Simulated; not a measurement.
# CuF3, PBE +U: a self-consistent calculation at fixed positions

Program: an electronic-structure code (development build), plane waves with its own PAW datasets. The cell is a known structure type with other elements put in, at an estimated volume. It was generated, and needn't be a real material.

## Input

Lengths are in Å, energies in eV and positions fractional. Keys for the starting density, mixing and convergence are left out.

```yaml
crystal:
  lattice:
    - [3.73108922, 0.0, 0.0]
    - [0.0, 3.73108922, 0.0]
    - [0.0, 0.0, 3.73108922]
  atoms:
    - { symbol: Cu, position: [0.0, 0.0, 0.0], spin: 2.0 }
    - { symbol: F, position: [0.5, 0.0, 0.0] }
    - { symbol: F, position: [0.0, 0.5, 0.0] }
    - { symbol: F, position: [0.0, 0.0, 0.5] }
kpoints:
  mp_grid: { grid: [5, 5, 5], shift: [0.0, 0.0, 0.0] }
magnetization:
  spin_polarized: true
scf:
  occupations: { method: fermi_dirac }
hamiltonian:
  pseudopotentials: { kind: paw }
  xc: pbe
  hubbard:
    projectors: all-electron-ortho-atomic
    sites: [{ species: Cu, l: d, u_eff: 5.35 }]
basis:
  ecutwfc: 420
```

## Result

- Free energy: -9045.1391 eV per cell, -2261.2848 eV per atom (its zero depends on the PAW datasets)
- Energy extrapolated to zero smearing: -9045.1213 eV per cell
- Valence electrons: 40
- k-points at the start of the run: 10
- Spin: collinear
- Total spin moment of the cell: about 1.0 μB

Electrons near each atom are the smooth valence density's integral over a sphere (radii in Å: Cu 1.40, F 0.96). The spheres may overlap, only waves up to 11 Å⁻¹ are summed, and the values aren't ionic charges. The spin moments are the program's own, from other spheres that don't overlap.

| Atom | Electrons | Spin moment, μB |
|---|---|---|
| Cu 1 | 19.80 | 0.69 |
| F 2 | 6.68 | 0.09 |
| F 3 | 6.68 | 0.09 |
| F 4 | 6.68 | 0.09 |

Eigenvalues of the Hubbard occupation matrices (spin up; spin down):

- Cu 1 3d: 0.92 0.92 0.99 0.99 0.99; 0.59 0.59 0.99 0.99 0.99

Long-wave Fourier components of the smooth valence density, as its integral over the cell times exp(-iG·r), in electrons:

| h k l | d, Å | Re | Im |
|---|---|---|---|
| 0 0 1 | 3.731 | 21.3 | 0.00 |
| 0 1 0 | 3.731 | 21.3 | 0.00 |
| 1 0 0 | 3.731 | 21.3 | 0.00 |
| 0 1 1 | 2.638 | 8.36 | 0.00 |
| 0 1 -1 | 2.638 | 8.36 | 0.00 |
| 1 0 1 | 2.638 | 8.36 | 0.00 |
| 1 0 -1 | 2.638 | 8.36 | 0.00 |
| 1 1 0 | 2.638 | 8.36 | 0.00 |
| 1 -1 0 | 2.638 | 8.36 | 0.00 |
| 1 1 1 | 2.154 | -0.86 | 0.00 |
| 1 1 -1 | 2.154 | -0.86 | 0.00 |
| 1 -1 1 | 2.154 | -0.86 | 0.00 |
| 1 -1 -1 | 2.154 | -0.86 | 0.00 |
| 0 0 2 | 1.865 | 21.7 | 0.00 |

This state isn't known to be the ground state.
